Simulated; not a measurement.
# Ta8Al2C6, r2SCAN: a self-consistent calculation at fixed positions

Program: an electronic-structure code (development build), plane waves with its own PAW datasets. The cell is disordered. It was generated, and needn't be a real material.

## Input

Lengths are in Å, energies in eV and positions fractional. Keys for the starting density, mixing and convergence are left out.

```yaml
crystal:
  lattice:
    - [6.221165, -0.122528, 0.281748]
    - [-1.163078, 5.100081, -0.484797]
    - [0.417182, -0.015597, 6.703055]
  atoms:
    - { symbol: Ta, position: [0.615063, 0.254655, 0.408959] }
    - { symbol: Ta, position: [0.442955, 0.521761, 0.155077] }
    - { symbol: Ta, position: [0.02194, 0.131442, 0.292438] }
    - { symbol: Ta, position: [0.800494, 0.757003, 0.881894] }
    - { symbol: Ta, position: [0.229736, 0.847617, 0.996596] }
    - { symbol: Ta, position: [0.202768, 0.296966, 0.829534] }
    - { symbol: Ta, position: [0.774623, 0.266427, 0.007548] }
    - { symbol: Ta, position: [0.007048, 0.63523, 0.351896] }
    - { symbol: Al, position: [0.899909, 0.38813, 0.656451] }
    - { symbol: Al, position: [0.24047, 0.686162, 0.636242] }
    - { symbol: C, position: [0.569454, 0.402271, 0.745769] }
    - { symbol: C, position: [0.231497, 0.027171, 0.552869] }
    - { symbol: C, position: [0.879079, 0.931356, 0.586735] }
    - { symbol: C, position: [0.319216, 0.950911, 0.312558] }
    - { symbol: C, position: [0.673401, 0.651671, 0.578511] }
    - { symbol: C, position: [0.56248, 0.917548, 0.606418] }
kpoints:
  mp_grid: { grid: [3, 4, 3], shift: [0.5, 0.0, 0.0] }
magnetization:
  spin_polarized: false
scf:
  occupations: { method: fermi_dirac }
  lower_state_search: "off"
hamiltonian:
  pseudopotentials: { kind: paw }
  xc: r2scan
basis:
  ecutwfc: 500
```

## Result

- Free energy: -82126.8109 eV per cell, -5132.9257 eV per atom (its zero depends on the PAW datasets)
- Energy extrapolated to zero smearing: -82126.6630 eV per cell
- Valence electrons: 134
- k-points at the start of the run: 19
- Spin: not polarised

Electrons near each atom are the smooth valence density's integral over a sphere (radii in Å: Ta 1.40, Al 1.40, C 1.06). The spheres may overlap, only waves up to 11 Å⁻¹ are summed, and the values aren't ionic charges.

| Atom | Electrons |
|---|---|
| Ta 1 | 11.65 |
| Ta 2 | 11.27 |
| Ta 3 | 11.54 |
| Ta 4 | 11.62 |
| Ta 5 | 11.48 |
| Ta 6 | 11.57 |
| Ta 7 | 11.48 |
| Ta 8 | 11.76 |
| Al 9 | 3.35 |
| Al 10 | 3.17 |
| C 11 | 3.86 |
| C 12 | 3.86 |
| C 13 | 3.85 |
| C 14 | 3.94 |
| C 15 | 4.07 |
| C 16 | 3.72 |

Long-wave Fourier components of the smooth valence density, as the integral over the cell of the density times exp(-iG·r), in electrons:

| h k l | d, Å | Re | Im |
|---|---|---|---|
| 0 0 1 | 6.653 | 6.76 | -7.27 |
| 1 0 0 | 6.019 | 8.23 | 2.09 |
| 0 1 0 | 5.076 | -2.28 | -5.24 |
| 1 0 1 | 4.662 | -3.92 | -7.95 |
| 1 -1 0 | 4.428 | 4.82 | -11.0 |
| 1 0 -1 | 4.288 | 4.13 | -2.07 |
| 0 1 -1 | 4.212 | -1.20 | 1.09 |
| 1 -1 1 | 3.941 | 0.29 | 16.9 |
| 0 1 1 | 3.880 | -9.11 | 3.54 |
| 1 1 0 | 3.495 | 11.6 | -1.29 |
| 1 -1 -1 | 3.475 | 5.56 | -4.13 |
| 0 0 2 | 3.327 | 3.53 | 15.6 |
| 1 1 -1 | 3.107 | 8.42 | 12.9 |
| 1 1 1 | 3.082 | 7.61 | -22.1 |

This state isn't known to be the ground state.
